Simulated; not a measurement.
# B2O6V2, PBE +U: a self-consistent calculation at fixed positions

Program: an electronic-structure code (development build), plane waves with its own PAW datasets. The cell matches entry 2310095 of the Crystallography Open Database, at 0.986 times its volume per atom.

## Input

Lengths are in Å, energies in eV and positions fractional. Keys for the starting density, mixing and convergence are left out.

```yaml
crystal:
  lattice:
    - [2.27590206, 1.31399128, 4.75120559]
    - [-2.27590206, 1.31399128, 4.75120559]
    - [0.0, -2.62798257, 4.75120559]
  atoms:
    - { symbol: B, position: [0.25, 0.25, 0.25] }
    - { symbol: B, position: [0.75, 0.75, 0.75] }
    - { symbol: O, position: [0.95, 0.25, 0.55] }
    - { symbol: O, position: [0.55, 0.95, 0.25] }
    - { symbol: O, position: [0.25, 0.55, 0.95] }
    - { symbol: O, position: [0.05, 0.75, 0.45] }
    - { symbol: O, position: [0.45, 0.05, 0.75] }
    - { symbol: O, position: [0.75, 0.45, 0.05] }
    - { symbol: V, position: [0.0, 0.0, 0.0] }
    - { symbol: V, position: [0.5, 0.5, 0.5] }
kpoints:
  mp_grid: { grid: [5, 5, 5], shift: [0.0, 0.0, 0.0] }
magnetization:
  spin_polarized: true
scf:
  occupations: { method: fermi_dirac }
hamiltonian:
  pseudopotentials: { kind: paw }
  xc: pbe
  hubbard:
    projectors: all-electron-ortho-atomic
    sites: [{ species: V, l: d, u_eff: 6.15 }]
basis:
  ecutwfc: 420
```

## Result

- Free energy: -9542.6892 eV per cell, -954.2689 eV per atom (its zero depends on the PAW datasets)
- Energy extrapolated to zero smearing: -9542.6892 eV per cell
- Valence electrons: 68
- k-points at the start of the run: 19
- Spin: collinear
- Total spin moment of the cell: about 4.0 μB

Electrons near each atom are the smooth valence density's integral over a sphere (radii in Å: B 1.15, O 0.95, V 1.40). The spheres may overlap, only waves up to 11 Å⁻¹ are summed, and the values aren't ionic charges. The spin moments are the program's own, from other spheres that don't overlap.

| Atom | Electrons | Spin moment, μB |
|---|---|---|
| B 1 | 5.49 | 0.01 |
| B 2 | 5.49 | 0.01 |
| O 3 | 5.99 | -0.01 |
| O 4 | 5.99 | -0.01 |
| O 5 | 5.99 | -0.01 |
| O 6 | 5.99 | -0.01 |
| O 7 | 5.99 | -0.01 |
| O 8 | 5.99 | -0.01 |
| V 9 | 12.78 | 1.58 |
| V 10 | 12.78 | 1.58 |

Long-wave Fourier components of the smooth valence density, as its integral over the cell times exp(-iG·r), in electrons:

| h k l | d, Å | Re | Im |
|---|---|---|---|
| 1 0 1 | 3.450 | 11.3 | 0.00 |
| 0 1 1 | 3.450 | 11.3 | 0.00 |
| 1 1 0 | 3.450 | 11.3 | 0.00 |
| 1 1 2 | 2.643 | 20.1 | 0.00 |
| 1 2 1 | 2.643 | 20.1 | 0.00 |
| 2 1 1 | 2.643 | 20.1 | 0.00 |
| 2 2 2 | 2.376 | -10.5 | 0.00 |
| 0 1 -1 | 2.276 | 3.99 | 0.00 |
| 1 0 -1 | 2.276 | 3.99 | 0.00 |
| 1 -1 0 | 2.276 | 3.99 | 0.00 |
| 1 0 2 | 2.053 | 15.9 | 0.00 |
| 1 2 0 | 2.053 | -15.9 | 0.00 |
| 2 0 1 | 2.053 | -15.9 | 0.00 |
| 2 1 0 | 2.053 | 15.9 | 0.00 |

This state isn't known to be the ground state.
